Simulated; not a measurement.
# Ir5Th, r2SCAN: a self-consistent calculation at fixed positions

Program: an electronic-structure code (development build), plane waves with its own PAW datasets. The cell is strained, with displaced atoms. It was generated, and needn't be a real material.

## Input

Lengths are in Å, energies in eV and positions fractional. Keys for the starting density, mixing and convergence are left out.

```yaml
crystal:
  lattice:
    - [5.426809, 0.000798, 0.025969]
    - [-2.712714, 4.705539, -0.005734]
    - [0.020951, 0.006754, 4.38464]
  atoms:
    - { symbol: Ir, position: [0.35983, 0.700306, 0.049141] }
    - { symbol: Ir, position: [0.695072, 0.351982, 0.982916] }
    - { symbol: Ir, position: [0.493042, 0.019388, 0.488762] }
    - { symbol: Ir, position: [0.460759, 0.499996, 0.487289] }
    - { symbol: Ir, position: [0.023446, 0.534015, 0.502908] }
    - { symbol: Th, position: [0.953143, 0.026959, 0.054026] }
kpoints:
  mp_grid: { grid: [4, 4, 4], shift: [0.5, 0.0, 0.0] }
magnetization:
  spin_polarized: false
scf:
  occupations: { method: gaussian, width: 0.2053 }
  lower_state_search: "off"
hamiltonian:
  pseudopotentials: { kind: paw }
  xc: r2scan
basis:
  ecutwfc: 500
```

## Result

- Free energy: -72989.4058 eV per cell, -12164.9010 eV per atom (its zero depends on the PAW datasets)
- Energy extrapolated to zero smearing: -72989.3492 eV per cell
- Valence electrons: 97
- k-points at the start of the run: 32
- Spin: not polarised

Electrons near each atom are the smooth valence density's integral over a sphere (radii in Å: Ir 1.40, Th 1.40). The spheres may overlap, only waves up to 11 Å⁻¹ are summed, and the values aren't ionic charges.

| Atom | Electrons |
|---|---|
| Ir 1 | 16.34 |
| Ir 2 | 16.09 |
| Ir 3 | 16.18 |
| Ir 4 | 16.17 |
| Ir 5 | 16.19 |
| Th 6 | 8.56 |

Long-wave Fourier components of the smooth valence density, as its integral over the cell times exp(-iG·r), in electrons:

| h k l | d, Å | Re | Im |
|---|---|---|---|
| 0 1 0 | 4.706 | -18.4 | 2.00 |
| 1 0 0 | 4.702 | -19.5 | -1.39 |
| 1 -1 0 | 4.701 | -22.0 | 3.59 |
| 0 0 1 | 4.385 | -7.21 | -6.60 |
| 1 0 1 | 3.222 | 0.84 | 10.1 |
| 1 -1 1 | 3.217 | 7.57 | 1.00 |
| 0 1 1 | 3.213 | 8.65 | -1.74 |
| 0 1 -1 | 3.203 | 1.35 | 0.71 |
| 1 -1 -1 | 3.196 | -1.40 | 1.89 |
| 1 0 -1 | 3.191 | 7.48 | 5.93 |
| 1 1 0 | 2.716 | 11.0 | 0.53 |
| 1 -2 0 | 2.716 | 11.1 | 2.20 |
| 2 -1 0 | 2.713 | 11.4 | -2.90 |
| 0 2 0 | 2.353 | 15.0 | -2.76 |

This state isn't known to be the ground state.
